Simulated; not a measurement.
# Lu4Bi4Zn2, PBE: a self-consistent calculation at fixed positions

Program: an electronic-structure code (development build), plane waves with its own PAW datasets. The cell is a known structure type with other elements put in, then strained and with its atoms displaced. It was generated, and needn't be a real material.

## Input

Lengths are in Å, energies in eV and positions fractional. Keys for the starting density, mixing and convergence are left out.

```yaml
crystal:
  lattice:
    - [-0.038228, 0.041387, 6.764997]
    - [6.860788, -3.647328, 3.322623]
    - [6.769283, 3.39205, -3.399872]
  atoms:
    - { symbol: Lu, position: [0.278432, 0.085881, 0.681377] }
    - { symbol: Lu, position: [0.6863, 0.912045, 0.270471] }
    - { symbol: Lu, position: [0.209713, 0.633025, 0.080646] }
    - { symbol: Lu, position: [0.786226, 0.333194, 0.943941] }
    - { symbol: Bi, position: [0.33526, 0.801416, 0.411617] }
    - { symbol: Bi, position: [0.664425, 0.188055, 0.577447] }
    - { symbol: Bi, position: [0.195286, 0.436043, 0.799215] }
    - { symbol: Bi, position: [0.816818, 0.576558, 0.22804] }
    - { symbol: Zn, position: [0.208342, 0.560118, 0.453091] }
    - { symbol: Zn, position: [0.762425, 0.495408, 0.515196] }
kpoints:
  mp_grid: { grid: [4, 3, 3], shift: [0.5, 0.0, 0.5] }
magnetization:
  spin_polarized: false
scf:
  occupations: { method: fermi_dirac }
  lower_state_search: "off"
hamiltonian:
  pseudopotentials: { kind: paw }
  xc: pbe
basis:
  ecutwfc: 420
```

## Result

- Free energy: -115152.5795 eV per cell, -11515.2579 eV per atom (its zero depends on the PAW datasets)
- Energy extrapolated to zero smearing: -115152.4444 eV per cell
- Valence electrons: 184
- k-points at the start of the run: 18
- Spin: not polarised

Electrons near each atom are the smooth valence density's integral over a sphere (radii in Å: Lu 1.40, Bi 1.40, Zn 1.40). The spheres may overlap, only waves up to 11 Å⁻¹ are summed, and the values aren't ionic charges.

| Atom | Electrons |
|---|---|
| Lu 1 | 22.63 |
| Lu 2 | 22.76 |
| Lu 3 | 22.63 |
| Lu 4 | 22.59 |
| Bi 5 | 13.01 |
| Bi 6 | 12.86 |
| Bi 7 | 12.96 |
| Bi 8 | 13.14 |
| Zn 9 | 11.66 |
| Zn 10 | 11.60 |

Long-wave Fourier components of the smooth valence density, as its integral over the cell times exp(-iG·r), in electrons:

| h k l | d, Å | Re | Im |
|---|---|---|---|
| 0 1 1 | 6.811 | 34.7 | -0.45 |
| 0 1 0 | 6.377 | -23.1 | 2.37 |
| 0 0 1 | 6.187 | -9.31 | -8.36 |
| 1 0 -1 | 6.085 | -8.17 | 2.25 |
| 1 1 0 | 6.032 | -6.18 | 1.50 |
| 1 0 0 | 4.919 | -1.69 | -1.19 |
| 1 1 -1 | 4.861 | -4.11 | 3.74 |
| 1 -1 -1 | 4.053 | -39.3 | 3.80 |
| 1 2 0 | 3.990 | -42.0 | -13.4 |
| 1 1 1 | 3.925 | 34.9 | 11.8 |
| 1 0 -2 | 3.925 | 23.7 | 0.00 |
| 0 2 1 | 3.888 | -8.55 | 9.66 |
| 1 -1 -2 | 3.789 | -22.0 | -2.40 |
| 0 1 2 | 3.759 | -39.2 | -17.9 |

This state isn't known to be the ground state.
